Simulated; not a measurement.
# F2Ba2O2Pt, PBE: a self-consistent calculation at fixed positions

Program: an electronic-structure code (development build), plane waves with its own PAW datasets. The cell is a known structure type with other elements put in, at an estimated volume. It was generated, and needn't be a real material.

## Input

Lengths are in Å, energies in eV and positions fractional. Keys for the starting density, mixing and convergence are left out.

```yaml
crystal:
  lattice:
    - [0.0, 4.153441, 0.0]
    - [4.153441, 0.0, 0.0]
    - [2.076721, 2.076721, -7.046092]
  atoms:
    - { symbol: F, position: [0.75, 0.25, 0.5] }
    - { symbol: F, position: [0.25, 0.75, 0.5] }
    - { symbol: Ba, position: [0.3652, 0.3652, 0.2696] }
    - { symbol: Ba, position: [0.6348, 0.6348, 0.7304] }
    - { symbol: O, position: [0.5, 0.0, 0.0] }
    - { symbol: O, position: [0.0, 0.5, 0.0] }
    - { symbol: Pt, position: [0.0, 0.0, 0.0] }
kpoints:
  mp_grid: { grid: [5, 5, 3], shift: [0.0, 0.0, 0.0] }
magnetization:
  spin_polarized: false
scf:
  occupations: { method: cold, width: 0.1366 }
  lower_state_search: "off"
hamiltonian:
  pseudopotentials: { kind: paw }
  xc: pbe
basis:
  ecutwfc: 420
```

## Result

- Free energy: -27180.5363 eV per cell, -3882.9338 eV per atom (its zero depends on the PAW datasets)
- Energy extrapolated to zero smearing: -27180.5433 eV per cell
- Valence electrons: 64
- k-points at the start of the run: 24
- Spin: not polarised

Electrons near each atom are the smooth valence density's integral over a sphere (radii in Å: F 0.96, Ba 1.40, O 0.95, Pt 1.40). The spheres may overlap, only waves up to 11 Å⁻¹ are summed, and the values aren't ionic charges.

| Atom | Electrons |
|---|---|
| F 1 | 6.71 |
| F 2 | 6.71 |
| Ba 3 | 7.41 |
| Ba 4 | 7.41 |
| O 5 | 5.65 |
| O 6 | 5.65 |
| Pt 7 | 17.05 |

Long-wave Fourier components of the smooth valence density, as its integral over the cell times exp(-iG·r), in electrons:

| h k l | d, Å | Re | Im |
|---|---|---|---|
| 0 0 1 | 7.046 | 12.2 | 0.00 |
| 0 1 0 | 3.984 | 6.29 | 0.00 |
| 0 1 1 | 3.984 | 6.29 | 0.00 |
| 1 0 0 | 3.984 | 6.29 | 0.00 |
| 1 0 1 | 3.984 | 6.29 | 0.00 |
| 0 0 2 | 3.523 | 25.2 | 0.00 |
| 0 1 2 | 3.112 | 17.2 | 0.00 |
| 0 1 -1 | 3.112 | 17.2 | 0.00 |
| 1 0 2 | 3.112 | 17.2 | 0.00 |
| 1 0 -1 | 3.112 | 17.2 | 0.00 |
| 1 -1 0 | 2.937 | -2.53 | 0.00 |
| 1 1 1 | 2.937 | -2.53 | 0.00 |
| 1 -1 1 | 2.711 | 11.2 | 0.00 |
| 1 -1 -1 | 2.711 | 11.2 | 0.00 |

This state isn't known to be the ground state.
